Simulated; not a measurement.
# PdISCs2Br4, r2SCAN: a self-consistent calculation at fixed positions

Program: an electronic-structure code (development build), plane waves with its own PAW datasets. The cell is a crystal's, with a point defect. It was generated, and needn't be a real material.

## Input

Lengths are in Å, energies in eV and positions fractional. Keys for the starting density, mixing and convergence are left out.

```yaml
crystal:
  lattice:
    - [-4.186001, 4.202146, 4.475539]
    - [4.195761, -4.194224, 4.477256]
    - [4.178171, 4.186394, -4.468136]
  atoms:
    - { symbol: Pd, position: [0.049155, 0.022108, 0.048186] }
    - { symbol: I, position: [0.385365, 0.361894, 0.032989] }
    - { symbol: S, position: [0.665174, 0.649776, 0.986647] }
    - { symbol: Cs, position: [0.675077, 0.257864, 0.483082] }
    - { symbol: Cs, position: [0.236936, 0.730374, 0.518334] }
    - { symbol: Br, position: [0.197136, 0.172924, 0.410601] }
    - { symbol: Br, position: [0.154932, 0.731324, 0.954989] }
    - { symbol: Br, position: [0.834142, 0.793618, 0.633767] }
    - { symbol: Br, position: [0.837963, 0.231366, 0.034647] }
kpoints:
  mp_grid: { grid: [3, 3, 3], shift: [0.5, 0.5, 0.5] }
magnetization:
  spin_polarized: false
scf:
  occupations: { method: cold, width: 0.0389 }
  lower_state_search: "off"
hamiltonian:
  pseudopotentials: { kind: paw }
  xc: r2scan
basis:
  ecutwfc: 500
```

## Result

- Free energy: -37969.4434 eV per cell, -4218.8270 eV per atom (its zero depends on the PAW datasets)
- Energy extrapolated to zero smearing: -37969.4406 eV per cell
- Valence electrons: 87
- k-points at the start of the run: 14
- Spin: not polarised

Electrons near each atom are the smooth valence density's integral over a sphere (radii in Å: Pd 1.40, I 1.40, S 1.32, Cs 1.40, Br 1.40). The spheres may overlap, only waves up to 11 Å⁻¹ are summed, and the values aren't ionic charges.

| Atom | Electrons |
|---|---|
| Pd 1 | 17.53 |
| I 2 | 14.96 |
| S 3 | 4.89 |
| Cs 4 | 6.70 |
| Cs 5 | 6.68 |
| Br 6 | 6.37 |
| Br 7 | 6.12 |
| Br 8 | 6.13 |
| Br 9 | 6.08 |

Long-wave Fourier components of the smooth valence density, as its integral over the cell times exp(-iG·r), in electrons:

| h k l | d, Å | Re | Im |
|---|---|---|---|
| 1 0 0 | 6.127 | 10.1 | -11.3 |
| 0 1 0 | 6.122 | 6.44 | -9.00 |
| 0 1 -1 | 6.116 | 15.1 | -4.89 |
| 1 0 -1 | 6.109 | 12.7 | -7.03 |
| 1 -1 0 | 5.932 | 24.3 | -9.60 |
| 0 0 1 | 5.921 | 23.7 | -5.71 |
| 1 1 -1 | 4.476 | 17.6 | 6.02 |
| 1 -1 1 | 4.194 | 24.8 | -6.11 |
| 1 -1 -1 | 4.187 | 24.1 | 5.80 |
| 1 1 0 | 3.575 | 18.9 | 6.13 |
| 0 2 -1 | 3.574 | 15.1 | 9.68 |
| 2 0 -1 | 3.573 | 18.9 | 8.32 |
| 1 1 -2 | 3.566 | 15.1 | 11.1 |
| 2 -1 0 | 3.462 | 0.14 | -7.94 |

This state isn't known to be the ground state.
